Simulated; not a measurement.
# RuNi3N, a composed functional: a self-consistent calculation at fixed positions

Program: an electronic-structure code (development build), plane waves with its own PAW datasets. The cell is a known structure type with other elements put in, at an estimated volume. It was generated, and needn't be a real material.

## Input

Lengths are in Å, energies in eV and positions fractional. Keys for the starting density, mixing and convergence are left out.

```yaml
crystal:
  lattice:
    - [3.744715, 0.0, 0.0]
    - [0.0, 3.744715, 0.0]
    - [0.0, 0.0, 3.744715]
  atoms:
    - { symbol: Ru, position: [0.0, 0.0, 0.0] }
    - { symbol: Ni, position: [0.0, 0.5, 0.5] }
    - { symbol: Ni, position: [0.5, 0.0, 0.5] }
    - { symbol: Ni, position: [0.5, 0.5, 0.0] }
    - { symbol: "N", position: [0.5, 0.5, 0.5] }
kpoints:
  mp_grid: { grid: [3, 3, 3], shift: [0, 0, 0] }
magnetization:
  spin_polarized: false
scf:
  occupations: { method: fermi_dirac, width: 0.0185 }
hamiltonian:
  pseudopotentials: { kind: paw }
  xc:
    exchange: hjs_pbesol
    correlation: pbesol
    exx: { coeff: 0.184, omega: 0.179 }
basis:
  ecutwfc: 420
```

## Result

The hybrid ran on the mesh above. Its free energy and density were then corrected to a 5×5×5 mesh, by adding the change that a PBEsol run showed between the two meshes.

- Free energy: -23640.8151 eV per cell, -4728.1630 eV per atom (its zero depends on the PAW datasets)
- Valence electrons: 75
- k-points at the start of the run: 4
- Spin: not polarised

Electrons near each atom are the smooth valence density's integral over a sphere (radii in Å: Ru 1.40, Ni 1.38, N 1.02). The spheres may overlap, only waves up to 11 Å⁻¹ are summed, and the values aren't ionic charges.

| Atom | Electrons |
|---|---|
| Ru 1 | 14.97 |
| Ni 2 | 18.41 |
| Ni 3 | 18.41 |
| Ni 4 | 18.41 |
| N 5 | 5.22 |

Long-wave Fourier components of the smooth valence density, as its integral over the cell times exp(-iG·r), in electrons:

| h k l | d, Å | Re | Im |
|---|---|---|---|
| 0 0 1 | 3.745 | -7.30 | 0.00 |
| 0 1 0 | 3.745 | -7.30 | 0.00 |
| 1 0 0 | 3.745 | -7.30 | 0.00 |
| 0 1 1 | 2.648 | -1.37 | 0.00 |
| 0 1 -1 | 2.648 | -1.37 | 0.00 |
| 1 0 1 | 2.648 | -1.37 | 0.00 |
| 1 0 -1 | 2.648 | -1.37 | 0.00 |
| 1 1 0 | 2.648 | -1.37 | 0.00 |
| 1 -1 0 | 2.648 | -1.37 | 0.00 |
| 1 1 1 | 2.162 | 37.6 | 0.00 |
| 1 1 -1 | 2.162 | 37.6 | 0.00 |
| 1 -1 1 | 2.162 | 37.6 | 0.00 |
| 1 -1 -1 | 2.162 | 37.6 | 0.00 |
| 0 0 2 | 1.872 | 36.6 | 0.00 |

This state isn't known to be the ground state.
